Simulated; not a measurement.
# Sm2Ru5Ga9, PBE: a self-consistent calculation at fixed positions

Program: an electronic-structure code (development build), plane waves with its own PAW datasets. The cell is strained, with displaced atoms. It was generated, and needn't be a real material.

## Input

Lengths are in Å, energies in eV and positions fractional. Keys for the starting density, mixing and convergence are left out.

```yaml
crystal:
  lattice:
    - [0.001211, 6.139755, 0.000102]
    - [6.126631, 0.001211, -0.007417]
    - [3.072056, 3.070371, -6.733756]
  atoms:
    - { symbol: Sm, position: [0.495628, 0.997493, 0.001112] }
    - { symbol: Sm, position: [0.991756, 0.492518, 0.004108] }
    - { symbol: Ru, position: [0.192803, 0.195337, 0.625323] }
    - { symbol: Ru, position: [0.817307, 0.818018, 0.356685] }
    - { symbol: Ru, position: [0.750506, 0.244416, 0.513351] }
    - { symbol: Ru, position: [0.245468, 0.755241, 0.501871] }
    - { symbol: Ru, position: [0.498984, 0.493107, 0.008758] }
    - { symbol: Ga, position: [0.431651, 0.430935, 0.703776] }
    - { symbol: Ga, position: [0.430006, 0.863938, 0.704651] }
    - { symbol: Ga, position: [0.8697, 0.854995, 0.708165] }
    - { symbol: Ga, position: [0.855588, 0.436512, 0.705356] }
    - { symbol: Ga, position: [0.54732, 0.130082, 0.312265] }
    - { symbol: Ga, position: [0.564288, 0.576535, 0.296474] }
    - { symbol: Ga, position: [0.130404, 0.562197, 0.301672] }
    - { symbol: Ga, position: [0.139799, 0.142112, 0.307004] }
    - { symbol: Ga, position: [0.019724, 0.000227, 0.99603] }
kpoints:
  mp_grid: { grid: [3, 3, 3], shift: [0.0, 0.5, 0.0] }
magnetization:
  spin_polarized: false
scf:
  occupations: { method: fermi_dirac, width: 0.021 }
  lower_state_search: "off"
hamiltonian:
  pseudopotentials: { kind: paw }
  xc: pbe
basis:
  ecutwfc: 420
```

## Result

- Free energy: -79927.4209 eV per cell, -4995.4638 eV per atom (its zero depends on the PAW datasets)
- Energy extrapolated to zero smearing: -79927.3728 eV per cell
- Valence electrons: 229
- k-points at the start of the run: 14
- Spin: not polarised

Electrons near each atom are the smooth valence density's integral over a sphere (radii in Å: Sm 1.40, Ru 1.40, Ga 1.40). The spheres may overlap, only waves up to 11 Å⁻¹ are summed, and the values aren't ionic charges.

| Atom | Electrons |
|---|---|
| Sm 1 | 13.84 |
| Sm 2 | 13.84 |
| Ru 3 | 15.25 |
| Ru 4 | 15.21 |
| Ru 5 | 15.37 |
| Ru 6 | 15.43 |
| Ru 7 | 15.16 |
| Ga 8 | 12.42 |
| Ga 9 | 12.38 |
| Ga 10 | 12.40 |
| Ga 11 | 12.43 |
| Ga 12 | 12.44 |
| Ga 13 | 12.41 |
| Ga 14 | 12.44 |
| Ga 15 | 12.46 |
| Ga 16 | 12.22 |

Long-wave Fourier components of the smooth valence density, as its integral over the cell times exp(-iG·r), in electrons:

| h k l | d, Å | Re | Im |
|---|---|---|---|
| 0 0 1 | 6.730 | -22.9 | 0.26 |
| 1 0 0 | 5.586 | -3.78 | -3.10 |
| 1 0 1 | 5.586 | -4.00 | 1.56 |
| 0 1 1 | 5.581 | -2.37 | 1.35 |
| 0 1 0 | 5.571 | -3.18 | -0.64 |
| 1 1 1 | 4.338 | 4.23 | 0.88 |
| 1 -1 0 | 4.336 | 4.53 | -3.82 |
| 1 1 2 | 3.649 | 9.60 | -6.24 |
| 1 -1 -1 | 3.648 | 5.80 | 1.30 |
| 1 1 0 | 3.643 | 3.29 | -1.65 |
| 1 -1 1 | 3.642 | 9.51 | -3.19 |
| 0 1 2 | 3.624 | -5.10 | -0.67 |
| 1 0 -1 | 3.623 | -4.47 | 0.95 |
| 1 0 2 | 3.623 | -4.17 | -1.63 |

This state isn't known to be the ground state.
